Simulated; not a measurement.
# NaBeH3, PBE: a self-consistent calculation at fixed positions

Program: an electronic-structure code (development build), plane waves with its own PAW datasets. The cell is strained, with displaced atoms. It was generated, and needn't be a real material.

## Input

Lengths are in Å, energies in eV and positions fractional. Keys for the starting density, mixing and convergence are left out.

```yaml
crystal:
  lattice:
    - [3.207813, 0.00441, 0.041119]
    - [0.00441, 3.176079, 0.044443]
    - [0.041119, 0.044443, 3.269142]
  atoms:
    - { symbol: Na, position: [0.558596, 0.46689, 0.502935] }
    - { symbol: Be, position: [0.973842, 0.974157, 0.997895] }
    - { symbol: H, position: [0.989638, 0.974, 0.476261] }
    - { symbol: H, position: [0.461259, 0.003231, 0.006412] }
    - { symbol: H, position: [0.975116, 0.520548, 0.044031] }
kpoints:
  mp_grid: { grid: [6, 6, 6], shift: [0.0, 0.0, 0.5] }
magnetization:
  spin_polarized: false
scf:
  occupations: { method: fermi_dirac }
  lower_state_search: "off"
hamiltonian:
  pseudopotentials: { kind: paw }
  xc: pbe
basis:
  ecutwfc: 420
```

## Result

- Free energy: -1626.6412 eV per cell, -325.3282 eV per atom (its zero depends on the PAW datasets)
- Energy extrapolated to zero smearing: -1626.6412 eV per cell
- Valence electrons: 14
- k-points at the start of the run: 108
- Spin: not polarised

Electrons near each atom are the smooth valence density's integral over a sphere (radii in Å: Na 1.40, Be 1.31, H 0.66). The spheres may overlap, only waves up to 11 Å⁻¹ are summed, and the values aren't ionic charges.

| Atom | Electrons |
|---|---|
| Na 1 | 8.60 |
| Be 2 | 2.40 |
| H 3 | 0.73 |
| H 4 | 0.73 |
| H 5 | 0.75 |

Long-wave Fourier components of the smooth valence density, as its integral over the cell times exp(-iG·r), in electrons:

| h k l | d, Å | Re | Im |
|---|---|---|---|
| 0 0 1 | 3.267 | -5.43 | -0.24 |
| 1 0 0 | 3.207 | -4.93 | 2.59 |
| 0 1 0 | 3.175 | -5.27 | -1.07 |
| 1 0 1 | 2.318 | 5.05 | -2.52 |
| 0 1 1 | 2.309 | 5.38 | 1.19 |
| 1 0 -1 | 2.260 | 4.98 | -1.82 |
| 1 1 0 | 2.259 | 5.25 | -0.85 |
| 1 -1 0 | 2.254 | 4.45 | -3.57 |
| 0 1 -1 | 2.246 | 5.16 | 1.29 |
| 1 1 1 | 1.891 | -6.34 | 0.78 |
| 1 -1 -1 | 1.857 | -5.49 | 2.37 |
| 1 -1 1 | 1.854 | -5.47 | 2.61 |
| 1 1 -1 | 1.826 | -6.18 | 0.46 |
| 0 0 2 | 1.634 | 5.38 | -0.27 |

This state isn't known to be the ground state.
